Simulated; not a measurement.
# Os2Te4Ni, PBE with spin-orbit coupling: a self-consistent calculation at fixed positions

Program: an electronic-structure code (development build), plane waves with its own PAW datasets. The cell is a known structure type with other elements put in, at an estimated volume. It was generated, and needn't be a real material.

## Input

Lengths are in Å, energies in eV and positions fractional. Keys for the starting density, mixing and convergence are left out.

```yaml
crystal:
  lattice:
    - [0.0, 5.890905, 0.0]
    - [5.890905, 0.0, 0.0]
    - [2.945452, 2.945452, -5.940944]
  atoms:
    - { symbol: Os, position: [0.75, 0.25, 0.5] }
    - { symbol: Te, position: [0.375, 0.375, 0.75] }
    - { symbol: Te, position: [0.625, 0.125, 0.25] }
    - { symbol: Te, position: [0.875, 0.875, 0.75] }
    - { symbol: Te, position: [0.125, 0.625, 0.25] }
    - { symbol: Ni, position: [0.0, 0.0, 0.0] }
    - { symbol: Os, position: [0.5, 0.5, 0.0] }
kpoints:
  mp_grid: { grid: [4, 4, 3], shift: [0.0, 0.0, 0.0] }
magnetization:
  noncollinear: true
  spin_orbit: true
scf:
  occupations: { method: fermi_dirac }
hamiltonian:
  pseudopotentials: { kind: paw_fr }
  xc: pbe
basis:
  ecutwfc: 420
```

## Result

- Free energy: -56595.5479 eV per cell, -8085.0783 eV per atom (its zero depends on the PAW datasets)
- Energy extrapolated to zero smearing: -56595.4632 eV per cell
- Valence electrons: 114
- k-points at the start of the run: 26
- Spin: spinor wavefunctions, with every site's spin moment under 0.01 μB

Electrons near each atom are the smooth valence density's integral over a sphere (radii in Å: Os 1.40, Te 1.40, Ni 1.38). The spheres may overlap, only waves up to 11 Å⁻¹ are summed, and the values aren't ionic charges.

| Atom | Electrons |
|---|---|
| Os 1 | 14.85 |
| Te 2 | 14.22 |
| Te 3 | 14.22 |
| Te 4 | 14.22 |
| Te 5 | 14.22 |
| Ni 6 | 17.54 |
| Os 7 | 14.87 |

Long-wave Fourier components of the smooth valence density, as its integral over the cell times exp(-iG·r), in electrons:

| h k l | d, Å | Re | Im |
|---|---|---|---|
| 0 0 1 | 5.941 | 16.6 | 0.00 |
| 0 1 0 | 5.278 | 3.13 | -13.1 |
| 0 1 1 | 5.278 | 3.13 | 13.1 |
| 1 0 0 | 5.278 | 3.13 | 13.1 |
| 1 0 1 | 5.278 | 3.13 | -13.1 |
| 1 1 1 | 4.165 | 15.4 | 0.00 |
| 1 -1 0 | 4.165 | 15.4 | 0.00 |
| 1 1 2 | 3.411 | 34.8 | -41.4 |
| 1 -1 1 | 3.411 | 34.8 | 41.4 |
| 1 1 0 | 3.411 | 34.8 | 41.4 |
| 1 -1 -1 | 3.411 | 34.8 | -41.4 |
| 0 1 2 | 3.287 | 4.30 | -9.85 |
| 0 1 -1 | 3.287 | 4.29 | 9.85 |
| 1 0 2 | 3.287 | 4.30 | 9.85 |

This state isn't known to be the ground state.
